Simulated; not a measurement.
# Cs2InNaF6, Hartree-Fock: a self-consistent calculation at fixed positions

Program: an electronic-structure code (development build), plane waves with its own PAW datasets. The cell is strained, with displaced atoms. It was generated, and needn't be a real material.

## Input

Lengths are in Å, energies in eV and positions fractional. Keys for the starting density, mixing and convergence are left out.

```yaml
crystal:
  lattice:
    - [-0.008736, 4.48343, 4.533364]
    - [4.457991, 0.04308, 4.481549]
    - [4.514891, 4.488514, -0.01382]
  atoms:
    - { symbol: Cs, position: [0.25366, 0.253824, 0.253257] }
    - { symbol: Cs, position: [0.755144, 0.748314, 0.750576] }
    - { symbol: In, position: [0.990301, 0.01146, 0.007143] }
    - { symbol: Na, position: [0.501098, 0.497969, 0.498005] }
    - { symbol: F, position: [0.782669, 0.217146, 0.230182] }
    - { symbol: F, position: [0.230018, 0.78, 0.219335] }
    - { symbol: F, position: [0.231147, 0.764669, 0.768685] }
    - { symbol: F, position: [0.768958, 0.233644, 0.776205] }
    - { symbol: F, position: [0.223956, 0.241031, 0.766087] }
    - { symbol: F, position: [0.773575, 0.774135, 0.225123] }
kpoints:
  mp_grid: { grid: [2, 2, 2], shift: [0, 0, 0] }
magnetization:
  spin_polarized: false
scf:
  occupations: { method: fermi_dirac }
hamiltonian:
  pseudopotentials: { kind: paw }
  xc: hf
basis:
  ecutwfc: 420
```

## Result

The hybrid ran on the mesh above. Its free energy and density were then corrected to a 4×4×4 mesh, by adding the change that a PBE run showed between the two meshes.

- Free energy: -23038.2309 eV per cell, -2303.8231 eV per atom (its zero depends on the PAW datasets)
- Valence electrons: 82
- k-points at the start of the run: 8
- Spin: not polarised

Electrons near each atom are the smooth valence density's integral over a sphere (radii in Å: Cs 1.40, In 1.40, Na 1.40, F 0.96). The spheres may overlap, only waves up to 11 Å⁻¹ are summed, and the values aren't ionic charges.

| Atom | Electrons |
|---|---|
| Cs 1 | 6.69 |
| Cs 2 | 6.69 |
| In 3 | 11.76 |
| Na 4 | 8.20 |
| F 5 | 6.88 |
| F 6 | 6.85 |
| F 7 | 6.82 |
| F 8 | 6.85 |
| F 9 | 6.84 |
| F 10 | 6.85 |

Long-wave Fourier components of the smooth valence density, as its integral over the cell times exp(-iG·r), in electrons:

| h k l | d, Å | Re | Im |
|---|---|---|---|
| 0 0 1 | 5.213 | 7.93 | -0.41 |
| 1 0 0 | 5.205 | 8.22 | 0.54 |
| 1 1 1 | 5.192 | 7.81 | -0.73 |
| 0 1 0 | 5.126 | 7.35 | -0.81 |
| 1 1 0 | 4.514 | 19.9 | 0.47 |
| 0 1 1 | 4.490 | 19.9 | -2.12 |
| 1 0 1 | 4.464 | 20.1 | 0.34 |
| 1 0 -1 | 3.207 | 10.7 | 1.22 |
| 2 1 1 | 3.188 | 10.6 | -0.38 |
| 1 1 2 | 3.183 | 10.6 | -0.90 |
| 0 1 -1 | 3.160 | 10.6 | 1.92 |
| 1 2 1 | 3.160 | 10.2 | -2.09 |
| 1 -1 0 | 3.149 | 10.5 | 2.00 |
| 2 1 0 | 2.733 | -0.85 | 0.39 |

This state isn't known to be the ground state.
